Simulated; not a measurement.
# Sn2Cd2Se8Li4, r2SCAN: a self-consistent calculation at fixed positions

Program: an electronic-structure code (development build), plane waves with its own PAW datasets. The cell is a known structure type with other elements put in, at an estimated volume, with no exact symmetry. It was generated, and needn't be a real material.

## Input

Lengths are in Å, energies in eV and positions fractional. Keys for the starting density, mixing and convergence are left out.

```yaml
crystal:
  lattice:
    - [8.0889956, -0.27257402, -0.03744945]
    - [-0.23875419, 7.40795064, 0.02567765]
    - [-0.03054341, 0.02390974, 6.82724678]
  atoms:
    - { symbol: Sn, position: [0.47885, 0.169815, 0.818573] }
    - { symbol: Sn, position: [0.022686, 0.825461, 0.328501] }
    - { symbol: Cd, position: [0.489931, 0.838696, 0.299958] }
    - { symbol: Cd, position: [0.015464, 0.176194, 0.801949] }
    - { symbol: Se, position: [0.485622, 0.1902, 0.172647] }
    - { symbol: Se, position: [0.012585, 0.836756, 0.661806] }
    - { symbol: Se, position: [0.519821, 0.853371, 0.699865] }
    - { symbol: Se, position: [0.043888, 0.184084, 0.234069] }
    - { symbol: Se, position: [0.240332, 0.326191, 0.677936] }
    - { symbol: Se, position: [0.221512, 0.655917, 0.163295] }
    - { symbol: Se, position: [0.723047, 0.363438, 0.700402] }
    - { symbol: Se, position: [0.763822, 0.691597, 0.182878] }
    - { symbol: Li, position: [0.297149, 0.360159, 0.32867] }
    - { symbol: Li, position: [0.259821, 0.694663, 0.797984] }
    - { symbol: Li, position: [0.736665, 0.357692, 0.298559] }
    - { symbol: Li, position: [0.767622, 0.678845, 0.811749] }
kpoints:
  mp_grid: { grid: [3, 3, 3], shift: [0.5, 0.5, 0.0] }
magnetization:
  spin_polarized: false
scf:
  occupations: { method: fermi_dirac }
  lower_state_search: "off"
hamiltonian:
  pseudopotentials: { kind: paw }
  xc: r2scan
basis:
  ecutwfc: 500
```

## Result

- Free energy: -73271.4610 eV per cell, -4579.4663 eV per atom (its zero depends on the PAW datasets)
- Energy extrapolated to zero smearing: -73271.4610 eV per cell
- Valence electrons: 208
- k-points at the start of the run: 14
- Spin: not polarised

Electrons near each atom are the smooth valence density's integral over a sphere (radii in Å: Sn 1.40, Cd 1.40, Se 1.40, Li 1.40). The spheres may overlap, only waves up to 11 Å⁻¹ are summed, and the values aren't ionic charges.

| Atom | Electrons |
|---|---|
| Sn 1 | 12.37 |
| Sn 2 | 12.48 |
| Cd 3 | 18.66 |
| Cd 4 | 18.80 |
| Se 5 | 15.20 |
| Se 6 | 15.30 |
| Se 7 | 15.10 |
| Se 8 | 14.98 |
| Se 9 | 15.34 |
| Se 10 | 15.18 |
| Se 11 | 15.08 |
| Se 12 | 15.16 |
| Li 13 | 3.02 |
| Li 14 | 2.78 |
| Li 15 | 2.61 |
| Li 16 | 2.84 |

Long-wave Fourier components of the smooth valence density, as its integral over the cell times exp(-iG·r), in electrons:

| h k l | d, Å | Re | Im |
|---|---|---|---|
| 1 0 0 | 8.076 | 1.04 | -11.1 |
| 0 1 0 | 7.396 | 22.3 | -1.13 |
| 0 0 1 | 6.827 | -1.96 | 0.39 |
| 1 -1 0 | 5.642 | 6.31 | -0.88 |
| 1 1 0 | 5.284 | -11.7 | -8.25 |
| 1 0 -1 | 5.236 | -0.29 | -6.31 |
| 1 0 1 | 5.191 | -9.13 | 6.35 |
| 0 1 1 | 5.033 | 32.2 | -11.5 |
| 0 1 -1 | 5.000 | -39.9 | -13.0 |
| 1 -1 -1 | 4.373 | -3.88 | -6.52 |
| 1 -1 1 | 4.326 | -3.40 | 4.69 |
| 1 1 -1 | 4.181 | -8.06 | -3.12 |
| 1 1 1 | 4.176 | 1.04 | 8.90 |
| 2 0 0 | 4.038 | 40.8 | -17.4 |

This state isn't known to be the ground state.
